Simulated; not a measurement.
# Cl2B6Pr4, PBE: a self-consistent calculation at fixed positions

Program: an electronic-structure code (development build), plane waves with its own PAW datasets. The cell is strained, with displaced atoms. It was generated, and needn't be a real material.

## Input

Lengths are in Å, energies in eV and positions fractional. Keys for the starting density, mixing and convergence are left out.

```yaml
crystal:
  lattice:
    - [3.974928, -0.017723, -0.026686]
    - [-2.002813, 3.315602, -0.084685]
    - [-0.105557, -0.447739, 15.655487]
  atoms:
    - { symbol: Cl, position: [0.010026, 0.001446, 0.499213] }
    - { symbol: Cl, position: [0.991269, 0.008051, 0.996238] }
    - { symbol: B, position: [0.651493, 0.826271, 0.249338] }
    - { symbol: B, position: [0.864622, 0.719783, 0.744567] }
    - { symbol: B, position: [0.147332, 0.812893, 0.246667] }
    - { symbol: B, position: [0.316784, 0.140809, 0.75319] }
    - { symbol: B, position: [0.173933, 0.342489, 0.246427] }
    - { symbol: B, position: [0.850216, 0.163287, 0.757497] }
    - { symbol: Pr, position: [0.647459, 0.318911, 0.365047] }
    - { symbol: Pr, position: [0.377086, 0.700002, 0.867541] }
    - { symbol: Pr, position: [0.68179, 0.346433, 0.12757] }
    - { symbol: Pr, position: [0.307171, 0.63676, 0.638108] }
kpoints:
  mp_grid: { grid: [5, 5, 2], shift: [0.0, 0.5, 0.5] }
magnetization:
  spin_polarized: false
scf:
  occupations: { method: fermi_dirac }
  lower_state_search: "off"
hamiltonian:
  pseudopotentials: { kind: paw }
  xc: pbe
basis:
  ecutwfc: 420
```

## Result

- Free energy: -30837.1936 eV per cell, -2569.7661 eV per atom (its zero depends on the PAW datasets)
- Energy extrapolated to zero smearing: -30836.4481 eV per cell
- Valence electrons: 84
- k-points at the start of the run: 25
- Spin: not polarised

Electrons near each atom are the smooth valence density's integral over a sphere (radii in Å: Cl 1.28, B 1.15, Pr 1.40). The spheres may overlap, only waves up to 11 Å⁻¹ are summed, and the values aren't ionic charges.

| Atom | Electrons |
|---|---|
| Cl 1 | 6.25 |
| Cl 2 | 6.27 |
| B 3 | 2.90 |
| B 4 | 3.06 |
| B 5 | 2.91 |
| B 6 | 3.02 |
| B 7 | 2.91 |
| B 8 | 2.98 |
| Pr 9 | 10.57 |
| Pr 10 | 10.59 |
| Pr 11 | 10.56 |
| Pr 12 | 10.59 |

Long-wave Fourier components of the smooth valence density, as its integral over the cell times exp(-iG·r), in electrons:

| h k l | d, Å | Re | Im |
|---|---|---|---|
| 0 0 1 | 15.634 | 1.00 | 0.55 |
| 0 0 2 | 7.817 | -8.53 | 0.31 |
| 0 0 3 | 5.211 | 0.79 | -0.85 |
| 0 0 4 | 3.909 | -9.20 | 0.30 |
| 1 -1 0 | 3.420 | -2.69 | 0.66 |
| 1 0 0 | 3.391 | -3.46 | 0.10 |
| 1 -1 1 | 3.354 | -14.7 | 1.56 |
| 1 0 -1 | 3.343 | -14.6 | 1.63 |
| 1 -1 -1 | 3.329 | 14.0 | 0.26 |
| 0 1 0 | 3.303 | -2.55 | 0.16 |
| 1 0 1 | 3.286 | 12.5 | 2.28 |
| 0 1 -1 | 3.270 | 14.2 | -0.32 |
| 0 1 1 | 3.194 | -12.5 | 1.90 |
| 1 0 -2 | 3.159 | 7.67 | 4.06 |

This state isn't known to be the ground state.
